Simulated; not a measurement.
# AsTeCs2H4O8, r2SCAN: a self-consistent calculation at fixed positions

Program: an electronic-structure code (development build), plane waves with its own PAW datasets. The cell is a crystal's, with a point defect. It was generated, and needn't be a real material.

## Input

Lengths are in Å, energies in eV and positions fractional. Keys for the starting density, mixing and convergence are left out.

```yaml
crystal:
  lattice:
    - [0.001034, 5.55775, 3.940434]
    - [-0.001145, -5.55901, 3.942211]
    - [5.765287, 0.00176, -3.941404]
  atoms:
    - { symbol: As, position: [0.996434, 0.003708, 0.001702] }
    - { symbol: Te, position: [0.730877, 0.232592, 0.495848] }
    - { symbol: Cs, position: [0.476207, 0.469142, 0.995756] }
    - { symbol: Cs, position: [0.242784, 0.74037, 0.512823] }
    - { symbol: H, position: [0.013155, 0.65687, 0.930837] }
    - { symbol: H, position: [0.736393, 0.086995, 0.08045] }
    - { symbol: H, position: [0.830904, 0.963372, 0.575543] }
    - { symbol: H, position: [0.385246, 0.252078, 0.405924] }
    - { symbol: O, position: [0.216955, 0.267688, 0.236611] }
    - { symbol: O, position: [0.035877, 0.970416, 0.745183] }
    - { symbol: O, position: [0.727184, 0.287525, 0.264528] }
    - { symbol: O, position: [0.016003, 0.471588, 0.742874] }
    - { symbol: O, position: [0.015863, 0.78462, 0.039722] }
    - { symbol: O, position: [0.730621, 0.96942, 0.941043] }
    - { symbol: O, position: [0.712651, 0.967711, 0.440786] }
    - { symbol: O, position: [0.521121, 0.274167, 0.548477] }
kpoints:
  mp_grid: { grid: [3, 3, 3], shift: [0.5, 0.5, 0.5] }
magnetization:
  spin_polarized: true
scf:
  occupations: { method: fermi_dirac }
hamiltonian:
  pseudopotentials: { kind: paw }
  xc: r2scan
total_charge: 1
basis:
  ecutwfc: 500
```

## Result

- Free energy: -27845.7036 eV per cell, -1740.3565 eV per atom (its zero depends on the PAW datasets)
- Energy extrapolated to zero smearing: -27845.7036 eV per cell
- Valence electrons: 100
- k-points at the start of the run: 14
- Spin: collinear, with every site's spin moment under 0.01 μB

Electrons near each atom are the smooth valence density's integral over a sphere (radii in Å: As 1.40, Te 1.40, Cs 1.40, H 0.66, O 0.95). The spheres may overlap, only waves up to 11 Å⁻¹ are summed, and the values aren't ionic charges.

| Atom | Electrons |
|---|---|
| As 1 | 16.72 |
| Te 2 | 16.49 |
| Cs 3 | 6.68 |
| Cs 4 | 6.67 |
| H 5 | 1.14 |
| H 6 | 0.94 |
| H 7 | 0.91 |
| H 8 | 0.92 |
| O 9 | 5.78 |
| O 10 | 5.65 |
| O 11 | 5.79 |
| O 12 | 5.76 |
| O 13 | 6.07 |
| O 14 | 6.00 |
| O 15 | 6.07 |
| O 16 | 6.07 |

Long-wave Fourier components of the smooth valence density, as its integral over the cell times exp(-iG·r), in electrons:

| h k l | d, Å | Re | Im |
|---|---|---|---|
| 0 0 1 | 5.765 | -0.44 | 0.47 |
| 0 1 -1 | 5.617 | 17.1 | 15.3 |
| 0 1 0 | 5.616 | 17.8 | -17.3 |
| 1 0 0 | 5.616 | 15.4 | 16.0 |
| 1 0 -1 | 5.615 | 17.3 | -17.4 |
| 1 -1 0 | 5.558 | 0.85 | -0.78 |
| 1 -1 1 | 4.002 | 33.0 | 0.21 |
| 1 -1 -1 | 4.001 | 31.8 | 0.92 |
| 1 1 -1 | 3.941 | 1.03 | -1.43 |
| 0 1 -2 | 3.300 | 17.4 | -1.14 |
| 1 0 1 | 3.299 | 19.4 | -0.68 |
| 0 1 1 | 3.299 | -0.61 | 15.6 |
| 1 0 -2 | 3.299 | 3.15 | 17.2 |
| 1 1 -2 | 3.254 | 27.2 | 23.2 |

This state isn't known to be the ground state.
